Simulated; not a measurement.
# Bi4S4Br4, PBE: a self-consistent calculation at fixed positions

Program: an electronic-structure code (development build), plane waves with its own PAW datasets. The cell is a crystal's, with a point defect. It was generated, and needn't be a real material.

## Input

Lengths are in Å, energies in eV and positions fractional. Keys for the starting density, mixing and convergence are left out.

```yaml
crystal:
  lattice:
    - [8.21307, 0.009685, -0.029308]
    - [0.01162, 9.855725, -0.009048]
    - [-0.014342, -0.003691, 4.043435]
  atoms:
    - { symbol: Bi, position: [0.127624, 0.150487, 0.242732] }
    - { symbol: Bi, position: [0.864962, 0.884944, 0.746073] }
    - { symbol: Bi, position: [0.644089, 0.342351, 0.212266] }
    - { symbol: S, position: [0.365096, 0.642485, 0.757583] }
    - { symbol: Br, position: [0.470662, 0.798322, 0.167407] }
    - { symbol: Br, position: [0.508817, 0.18318, 0.758055] }
    - { symbol: Br, position: [0.987043, 0.672015, 0.272952] }
    - { symbol: Br, position: [0.046441, 0.313116, 0.7456] }
    - { symbol: Bi, position: [0.822702, 0.042871, 0.331362] }
    - { symbol: S, position: [0.17319, 0.951075, 0.786341] }
    - { symbol: S, position: [0.31024, 0.425497, 0.2604] }
    - { symbol: S, position: [0.665809, 0.553115, 0.796082] }
kpoints:
  mp_grid: { grid: [3, 2, 5], shift: [0.0, 0.0, 0.5] }
magnetization:
  spin_polarized: false
scf:
  occupations: { method: fermi_dirac }
  lower_state_search: "off"
hamiltonian:
  pseudopotentials: { kind: paw }
  xc: pbe
basis:
  ecutwfc: 420
```

## Result

- Free energy: -64321.9650 eV per cell, -5360.1638 eV per atom (its zero depends on the PAW datasets)
- Energy extrapolated to zero smearing: -64321.8843 eV per cell
- Valence electrons: 112
- k-points at the start of the run: 16
- Spin: not polarised

Electrons near each atom are the smooth valence density's integral over a sphere (radii in Å: Bi 1.40, S 1.32, Br 1.40). The spheres may overlap, only waves up to 11 Å⁻¹ are summed, and the values aren't ionic charges.

| Atom | Electrons |
|---|---|
| Bi 1 | 12.84 |
| Bi 2 | 13.13 |
| Bi 3 | 12.66 |
| S 4 | 4.83 |
| Br 5 | 5.97 |
| Br 6 | 6.12 |
| Br 7 | 5.99 |
| Br 8 | 6.16 |
| Bi 9 | 13.35 |
| S 10 | 5.22 |
| S 11 | 4.98 |
| S 12 | 5.03 |

Long-wave Fourier components of the smooth valence density, as its integral over the cell times exp(-iG·r), in electrons:

| h k l | d, Å | Re | Im |
|---|---|---|---|
| 0 1 0 | 9.856 | 15.0 | -12.0 |
| 1 0 0 | 8.213 | 10.1 | 11.9 |
| 1 1 0 | 6.317 | 18.2 | 7.26 |
| 1 -1 0 | 6.302 | 22.7 | 4.15 |
| 0 2 0 | 4.928 | -1.79 | 2.59 |
| 1 2 0 | 4.230 | -5.33 | 2.91 |
| 1 -2 0 | 4.221 | 17.0 | 12.3 |
| 2 0 0 | 4.106 | -1.45 | -2.63 |
| 0 0 1 | 4.043 | 1.06 | -11.0 |
| 2 1 0 | 3.794 | -27.7 | 13.7 |
| 2 -1 0 | 3.787 | 20.1 | 7.84 |
| 0 1 -1 | 3.743 | 11.6 | 0.35 |
| 0 1 1 | 3.738 | -21.1 | 1.56 |
| 1 0 -1 | 3.638 | -6.97 | -2.98 |

This state isn't known to be the ground state.
